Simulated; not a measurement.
# Na2As2Au2, r2SCAN: a self-consistent calculation at fixed positions

Program: an electronic-structure code (development build), plane waves with its own PAW datasets. The cell is a known structure type with other elements put in, then strained and with its atoms displaced. It was generated, and needn't be a real material.

## Input

Lengths are in Å, energies in eV and positions fractional. Keys for the starting density, mixing and convergence are left out.

```yaml
crystal:
  lattice:
    - [-2.218107, 3.71074, 3.876453]
    - [4.414573, -0.010302, -0.002806]
    - [2.201244, 3.645349, -3.823506]
  atoms:
    - { symbol: Na, position: [0.592877, 0.584351, 0.390463] }
    - { symbol: Na, position: [0.234177, 0.743324, 0.785252] }
    - { symbol: As, position: [0.650321, 0.341451, 0.988544] }
    - { symbol: As, position: [0.003732, 0.322564, 0.354517] }
    - { symbol: Au, position: [0.193684, 0.002406, 0.198581] }
    - { symbol: Au, position: [0.807651, 0.022659, 0.794169] }
kpoints:
  mp_grid: { grid: [4, 5, 4], shift: [0.0, 0.5, 0.5] }
magnetization:
  spin_polarized: false
scf:
  occupations: { method: fermi_dirac }
  lower_state_search: "off"
hamiltonian:
  pseudopotentials: { kind: paw }
  xc: r2scan
basis:
  ecutwfc: 500
```

## Result

- Free energy: -39035.7259 eV per cell, -6505.9543 eV per atom (its zero depends on the PAW datasets)
- Energy extrapolated to zero smearing: -39035.6920 eV per cell
- Valence electrons: 86
- k-points at the start of the run: 40
- Spin: not polarised

Electrons near each atom are the smooth valence density's integral over a sphere (radii in Å: Na 1.40, As 1.40, Au 1.40). The spheres may overlap, only waves up to 11 Å⁻¹ are summed, and the values aren't ionic charges.

| Atom | Electrons |
|---|---|
| Na 1 | 8.28 |
| Na 2 | 8.28 |
| As 3 | 14.06 |
| As 4 | 14.10 |
| Au 5 | 17.91 |
| Au 6 | 17.93 |

Long-wave Fourier components of the smooth valence density, as its integral over the cell times exp(-iG·r), in electrons:

| h k l | d, Å | Re | Im |
|---|---|---|---|
| 1 0 0 | 5.356 | 10.9 | 6.69 |
| 0 0 1 | 5.280 | 10.2 | -6.45 |
| 1 0 -1 | 3.848 | 10.4 | 9.04 |
| 1 -1 -1 | 3.831 | 10.4 | -7.25 |
| 0 1 0 | 3.827 | 9.98 | -11.2 |
| 1 -1 0 | 3.793 | -0.93 | -0.50 |
| 0 1 1 | 3.777 | -0.71 | 2.10 |
| 1 0 1 | 3.678 | -21.9 | -0.66 |
| 2 -1 -1 | 2.713 | 19.4 | -9.91 |
| 1 1 0 | 2.704 | 22.7 | -13.3 |
| 0 1 -1 | 2.690 | 16.7 | -10.3 |
| 1 -1 -2 | 2.687 | 17.3 | -9.49 |
| 2 0 0 | 2.678 | -13.2 | -16.2 |
| 2 -1 0 | 2.668 | -17.3 | 19.6 |

This state isn't known to be the ground state.
